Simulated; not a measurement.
# Cd2Br4, HSE06: a self-consistent calculation at fixed positions

Program: an electronic-structure code (development build), plane waves with its own PAW datasets. The cell is a known structure type with other elements put in, then strained and with its atoms displaced. It was generated, and needn't be a real material.

## Input

Lengths are in Å, energies in eV and positions fractional. Keys for the starting density, mixing and convergence are left out.

```yaml
crystal:
  lattice:
    - [3.936233, 0.000189, -0.041676]
    - [-1.967953, 3.465661, 0.033747]
    - [-0.134365, 0.048058, 12.841083]
  atoms:
    - { symbol: Cd, position: [0.326532, 0.666185, 0.01578] }
    - { symbol: Cd, position: [0.671931, 0.354188, 0.483795] }
    - { symbol: Br, position: [0.389041, 0.702741, 0.357045] }
    - { symbol: Br, position: [0.715685, 0.3439, 0.865223] }
    - { symbol: Br, position: [0.939888, 0.000197, 0.636373] }
    - { symbol: Br, position: [0.973247, 0.009862, 0.123896] }
kpoints:
  mp_grid: { grid: [3, 3, 1], shift: [0, 0, 0] }
magnetization:
  spin_polarized: false
scf:
  occupations: { method: fermi_dirac }
hamiltonian:
  pseudopotentials: { kind: paw }
  xc: hse06
basis:
  ecutwfc: 420
```

## Result

The hybrid ran on the mesh above. Its free energy and density were then corrected to a 5×5×2 mesh, by adding the change that a PBE run showed between the two meshes.

- Free energy: -27661.4160 eV per cell, -4610.2360 eV per atom (its zero depends on the PAW datasets)
- Valence electrons: 68
- k-points at the start of the run: 5
- Spin: not polarised

Electrons near each atom are the smooth valence density's integral over a sphere (radii in Å: Cd 1.40, Br 1.40). The spheres may overlap, only waves up to 11 Å⁻¹ are summed, and the values aren't ionic charges.

| Atom | Electrons |
|---|---|
| Cd 1 | 18.55 |
| Cd 2 | 18.46 |
| Br 3 | 6.09 |
| Br 4 | 6.02 |
| Br 5 | 6.00 |
| Br 6 | 6.15 |

Long-wave Fourier components of the smooth valence density, as its integral over the cell times exp(-iG·r), in electrons:

| h k l | d, Å | Re | Im |
|---|---|---|---|
| 0 0 1 | 12.839 | 0.65 | -3.66 |
| 0 0 2 | 6.419 | 32.4 | 0.01 |
| 0 0 3 | 4.280 | 1.10 | -9.60 |
| 0 1 0 | 3.466 | -12.1 | 1.28 |
| 1 0 0 | 3.423 | -10.2 | 3.05 |
| 1 -1 0 | 3.422 | -10.8 | 1.94 |
| 0 1 1 | 3.352 | 5.68 | 20.7 |
| 0 1 -1 | 3.340 | -3.54 | 18.4 |
| 1 -1 -1 | 3.325 | -5.93 | 20.4 |
| 1 0 -1 | 3.319 | 6.26 | -24.8 |
| 1 0 1 | 3.295 | -3.02 | -19.1 |
| 1 -1 1 | 3.289 | 1.50 | 21.7 |
| 0 0 4 | 3.210 | 13.3 | -1.25 |
| 0 1 2 | 3.059 | -10.7 | -8.09 |

This state isn't known to be the ground state.
